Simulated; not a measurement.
# NSiGaSr, Hartree-Fock: a self-consistent calculation at fixed positions

Program: an electronic-structure code (development build), plane waves with its own PAW datasets. The cell is a known structure type with other elements put in, at an estimated volume. It was generated, and needn't be a real material.

## Input

Lengths are in Å, energies in eV and positions fractional. Keys for the starting density, mixing and convergence are left out.

```yaml
crystal:
  lattice:
    - [4.207443, 0.0, 0.0]
    - [-2.103721, 3.643756, 0.0]
    - [0.0, 0.0, 4.898245]
  atoms:
    - { symbol: "N", position: [0.6667, 0.3333, 0.925] }
    - { symbol: Si, position: [0.3333, 0.6667, 0.4337] }
    - { symbol: Ga, position: [0.6667, 0.3333, 0.5568] }
    - { symbol: Sr, position: [0.0, 0.0, 0.0] }
kpoints:
  mp_grid: { grid: [3, 3, 2], shift: [0, 0, 0] }
magnetization:
  spin_polarized: false
scf:
  occupations: { method: fermi_dirac }
hamiltonian:
  pseudopotentials: { kind: paw }
  xc: hf
basis:
  ecutwfc: 420
```

## Result

The hybrid ran on the mesh above. Its free energy and density were then corrected to a 5×5×4 mesh, by adding the change that a PBE run showed between the two meshes.

- Free energy: -8246.4206 eV per cell, -2061.6052 eV per atom (its zero depends on the PAW datasets)
- Valence electrons: 32
- k-points at the start of the run: 8
- Spin: not polarised

Electrons near each atom are the smooth valence density's integral over a sphere (radii in Å: N 1.02, Si 1.40, Ga 1.40, Sr 1.40). The spheres may overlap, only waves up to 11 Å⁻¹ are summed, and the values aren't ionic charges.

| Atom | Electrons |
|---|---|
| N 1 | 5.00 |
| Si 2 | 3.25 |
| Ga 3 | 12.57 |
| Sr 4 | 8.16 |

Long-wave Fourier components of the smooth valence density, as its integral over the cell times exp(-iG·r), in electrons:

| h k l | d, Å | Re | Im |
|---|---|---|---|
| 0 0 1 | 4.898 | -1.44 | 4.88 |
| 1 0 0 | 3.644 | -2.16 | 11.0 |
| 0 1 0 | 3.644 | -2.16 | -11.0 |
| 1 -1 0 | 3.644 | -2.17 | -11.0 |
| 0 1 1 | 2.924 | 12.0 | 1.50 |
| 0 1 -1 | 2.924 | 3.20 | 5.88 |
| 1 0 1 | 2.924 | 3.20 | -5.88 |
| 1 0 -1 | 2.924 | 12.0 | -1.50 |
| 1 -1 1 | 2.924 | 12.0 | 1.50 |
| 1 -1 -1 | 2.924 | 3.21 | 5.88 |
| 0 0 2 | 2.449 | 12.2 | -2.07 |
| 1 1 0 | 2.104 | 11.8 | 0.00 |
| 2 -1 0 | 2.104 | 11.8 | -0.01 |
| 1 -2 0 | 2.104 | 11.8 | -0.01 |

This state isn't known to be the ground state.
